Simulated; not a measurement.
# O3PbTi, PBE: a self-consistent calculation at fixed positions

Program: an electronic-structure code (development build), plane waves with its own PAW datasets. The cell matches entry 1521255 of the Crystallography Open Database, at 1.000 times its volume per atom.

## Input

Lengths are in Å, energies in eV and positions fractional. Keys for the starting density, mixing and convergence are left out.

```yaml
crystal:
  lattice:
    - [3.9039, 0.0, 0.0]
    - [0.0, 3.9039, 0.0]
    - [0.0, 0.0, 4.1348]
  atoms:
    - { symbol: O, position: [0.5, 0.0, 0.613] }
    - { symbol: O, position: [0.0, 0.5, 0.613] }
    - { symbol: O, position: [0.5, 0.5, 0.1339] }
    - { symbol: Pb, position: [0.0, 0.0, 0.0] }
    - { symbol: Ti, position: [0.5, 0.5, 0.5281] }
kpoints:
  mp_grid: { grid: [5, 5, 4], shift: [0.5, 0.5, 0.5] }
magnetization:
  spin_polarized: false
scf:
  occupations: { method: gaussian, width: 0.0435 }
  lower_state_search: "off"
hamiltonian:
  pseudopotentials: { kind: paw }
  xc: pbe
basis:
  ecutwfc: 420
```

## Result

- Free energy: -16112.1806 eV per cell, -3222.4361 eV per atom (its zero depends on the PAW datasets)
- Energy extrapolated to zero smearing: -16112.1806 eV per cell
- Valence electrons: 44
- k-points at the start of the run: 12
- Spin: not polarised

Electrons near each atom are the smooth valence density's integral over a sphere (radii in Å: O 0.95, Pb 1.40, Ti 1.40). The spheres may overlap, only waves up to 11 Å⁻¹ are summed, and the values aren't ionic charges.

| Atom | Electrons |
|---|---|
| O 1 | 5.71 |
| O 2 | 5.71 |
| O 3 | 5.81 |
| Pb 4 | 11.84 |
| Ti 5 | 12.54 |

Long-wave Fourier components of the smooth valence density, as its integral over the cell times exp(-iG·r), in electrons:

| h k l | d, Å | Re | Im |
|---|---|---|---|
| 0 0 1 | 4.135 | -3.52 | 4.42 |
| 0 1 0 | 3.904 | -4.35 | 0.00 |
| 1 0 0 | 3.904 | -4.35 | 0.00 |
| 0 1 1 | 2.839 | 10.9 | 2.01 |
| 0 1 -1 | 2.839 | 10.9 | -2.01 |
| 1 0 1 | 2.839 | 10.9 | 2.01 |
| 1 0 -1 | 2.839 | 10.9 | -2.01 |
| 1 1 0 | 2.760 | 9.28 | 0.00 |
| 1 -1 0 | 2.760 | 9.28 | 0.00 |
| 1 1 1 | 2.296 | 7.66 | -6.46 |
| 1 1 -1 | 2.296 | 7.66 | 6.46 |
| 1 -1 1 | 2.296 | 7.66 | -6.46 |
| 1 -1 -1 | 2.296 | 7.66 | 6.46 |
| 0 0 2 | 2.067 | 9.76 | -11.2 |

This state isn't known to be the ground state.
